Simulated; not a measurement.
# Ho2V2O8, LDA: a self-consistent calculation at fixed positions

Program: an electronic-structure code (development build), plane waves with its own PAW datasets. The cell is a known structure type with other elements put in, at an estimated volume. It was generated, and needn't be a real material.

## Input

Lengths are in Å, energies in eV and positions fractional. Keys for the starting density, mixing and convergence are left out.

```yaml
crystal:
  lattice:
    - [2.99441046, 4.56031698, 0.0]
    - [2.99441046, -4.56031698, 0.0]
    - [0.0, 0.0, -6.90667948]
  atoms:
    - { symbol: Ho, position: [0.0, 0.0, 0.0] }
    - { symbol: Ho, position: [0.0, 0.0, 0.5] }
    - { symbol: V, position: [0.3601, 0.6399, 0.75] }
    - { symbol: V, position: [0.6399, 0.3601, 0.25] }
    - { symbol: O, position: [0.2496, 0.7504, 0.956] }
    - { symbol: O, position: [0.7504, 0.2496, 0.456] }
    - { symbol: O, position: [0.7504, 0.2496, 0.044] }
    - { symbol: O, position: [0.2496, 0.7504, 0.544] }
    - { symbol: O, position: [0.2281, 0.2843, 0.75] }
    - { symbol: O, position: [0.7719, 0.7157, 0.25] }
    - { symbol: O, position: [0.2843, 0.2281, 0.25] }
    - { symbol: O, position: [0.7157, 0.7719, 0.75] }
kpoints:
  mp_grid: { grid: [4, 4, 3], shift: [0.5, 0.5, 0.5] }
magnetization:
  spin_polarized: false
scf:
  occupations: { method: fermi_dirac }
  lower_state_search: "off"
hamiltonian:
  pseudopotentials: { kind: paw }
  xc: lda
basis:
  ecutwfc: 420
```

## Result

- Free energy: -32369.9849 eV per cell, -2697.4987 eV per atom (its zero depends on the PAW datasets)
- Energy extrapolated to zero smearing: -32369.2243 eV per cell
- Valence electrons: 116
- k-points at the start of the run: 12
- Spin: not polarised

Electrons near each atom are the smooth valence density's integral over a sphere (radii in Å: Ho 1.40, V 1.40, O 0.95). The spheres may overlap, only waves up to 11 Å⁻¹ are summed, and the values aren't ionic charges.

| Atom | Electrons |
|---|---|
| Ho 1 | 18.91 |
| Ho 2 | 18.91 |
| V 3 | 14.15 |
| V 4 | 14.15 |
| O 5 | 5.60 |
| O 6 | 5.60 |
| O 7 | 5.60 |
| O 8 | 5.60 |
| O 9 | 5.66 |
| O 10 | 5.66 |
| O 11 | 5.66 |
| O 12 | 5.66 |

Long-wave Fourier components of the smooth valence density, as its integral over the cell times exp(-iG·r), in electrons:

| h k l | d, Å | Re | Im |
|---|---|---|---|
| 0 1 0 | 5.006 | 20.2 | 0.00 |
| 1 0 0 | 5.006 | 20.2 | 0.00 |
| 1 -1 0 | 4.560 | 28.1 | 0.00 |
| 0 1 1 | 4.053 | -20.6 | 0.00 |
| 0 1 -1 | 4.053 | 20.6 | 0.00 |
| 1 0 1 | 4.053 | 20.6 | 0.00 |
| 1 0 -1 | 4.053 | -20.6 | 0.00 |
| 1 -1 1 | 3.806 | -25.3 | 0.00 |
| 1 -1 -1 | 3.806 | 25.3 | 0.00 |
| 0 0 2 | 3.453 | 8.50 | 0.00 |
| 1 1 0 | 2.994 | 43.2 | 0.00 |
| 0 1 2 | 2.843 | 36.8 | 0.00 |
| 0 1 -2 | 2.843 | 36.8 | 0.00 |
| 1 0 2 | 2.843 | 36.8 | 0.00 |

This state isn't known to be the ground state.
